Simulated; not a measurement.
# Au4N4Ge4, LDA with spin-orbit coupling: a self-consistent calculation at fixed positions

Program: an electronic-structure code (development build), plane waves with its own PAW datasets. The cell is a known structure type with other elements put in, at an estimated volume. It was generated, and needn't be a real material.

## Input

Lengths are in Å, energies in eV and positions fractional. Keys for the starting density, mixing and convergence are left out.

```yaml
crystal:
  lattice:
    - [1.936678, 3.354422, 0.0]
    - [-1.936678, 3.354422, 0.0]
    - [0.0, 0.0, 13.77023]
  atoms:
    - { symbol: Au, position: [0.3333, 0.3334, 0.14441] }
    - { symbol: Au, position: [0.6666, 0.6667, 0.64441] }
    - { symbol: Au, position: [0.3333, 0.3334, 0.35559] }
    - { symbol: Au, position: [0.6667, 0.6667, 0.85559] }
    - { symbol: "N", position: [0.0, 0.0, 0.0] }
    - { symbol: "N", position: [0.0, 0.0, 0.5] }
    - { symbol: Ge, position: [0.3333, 0.3334, 0.6107] }
    - { symbol: Ge, position: [0.6666, 0.6667, 0.1107] }
    - { symbol: Ge, position: [0.3333, 0.3334, 0.8893] }
    - { symbol: Ge, position: [0.6667, 0.6667, 0.3893] }
    - { symbol: "N", position: [0.0, 0.0, 0.25] }
    - { symbol: "N", position: [0.0, 0.0, 0.75] }
kpoints:
  mp_grid: { grid: [5, 5, 2], shift: [0.0, 0.0, 0.5] }
magnetization:
  noncollinear: true
  spin_orbit: true
scf:
  occupations: { method: gaussian, width: 0.0171 }
hamiltonian:
  pseudopotentials: { kind: paw_fr }
  xc: lda
basis:
  ecutwfc: 420
```

## Result

- Free energy: -69943.3165 eV per cell, -5828.6097 eV per atom (its zero depends on the PAW datasets)
- Energy extrapolated to zero smearing: -69943.3165 eV per cell
- Valence electrons: 152
- k-points at the start of the run: 15
- Spin: spinor wavefunctions, with every site's spin moment under 0.01 μB

Electrons near each atom are the smooth valence density's integral over a sphere (radii in Å: Au 1.40, N 1.02, Ge 1.40). The spheres may overlap, only waves up to 11 Å⁻¹ are summed, and the values aren't ionic charges.

| Atom | Electrons |
|---|---|
| Au 1 | 18.13 |
| Au 2 | 18.13 |
| Au 3 | 18.13 |
| Au 4 | 18.13 |
| N 5 | 4.32 |
| N 6 | 4.32 |
| Ge 7 | 13.40 |
| Ge 8 | 13.40 |
| Ge 9 | 13.40 |
| Ge 10 | 13.40 |
| N 11 | 4.33 |
| N 12 | 4.33 |

Long-wave Fourier components of the smooth valence density, as its integral over the cell times exp(-iG·r), in electrons:

| h k l | d, Å | Re | Im |
|---|---|---|---|
| 0 0 2 | 6.885 | -7.38 | 0.00 |
| 0 0 4 | 3.443 | -70.1 | 0.00 |
| 0 1 0 | 3.354 | -31.3 | 0.01 |
| 1 0 0 | 3.354 | -31.3 | -0.01 |
| 1 1 0 | 3.354 | -31.3 | 0.01 |
| 0 1 1 | 3.259 | -11.8 | 0.00 |
| 0 1 -1 | 3.259 | 11.8 | 0.00 |
| 1 0 1 | 3.259 | -11.8 | 0.00 |
| 1 0 -1 | 3.259 | 11.8 | 0.00 |
| 1 1 1 | 3.259 | 11.8 | 0.00 |
| 1 1 -1 | 3.259 | -11.8 | 0.00 |
| 0 1 2 | 3.016 | 2.24 | 0.00 |
| 0 1 -2 | 3.016 | 2.24 | 0.00 |
| 1 0 2 | 3.016 | 2.23 | 0.01 |

This state isn't known to be the ground state.
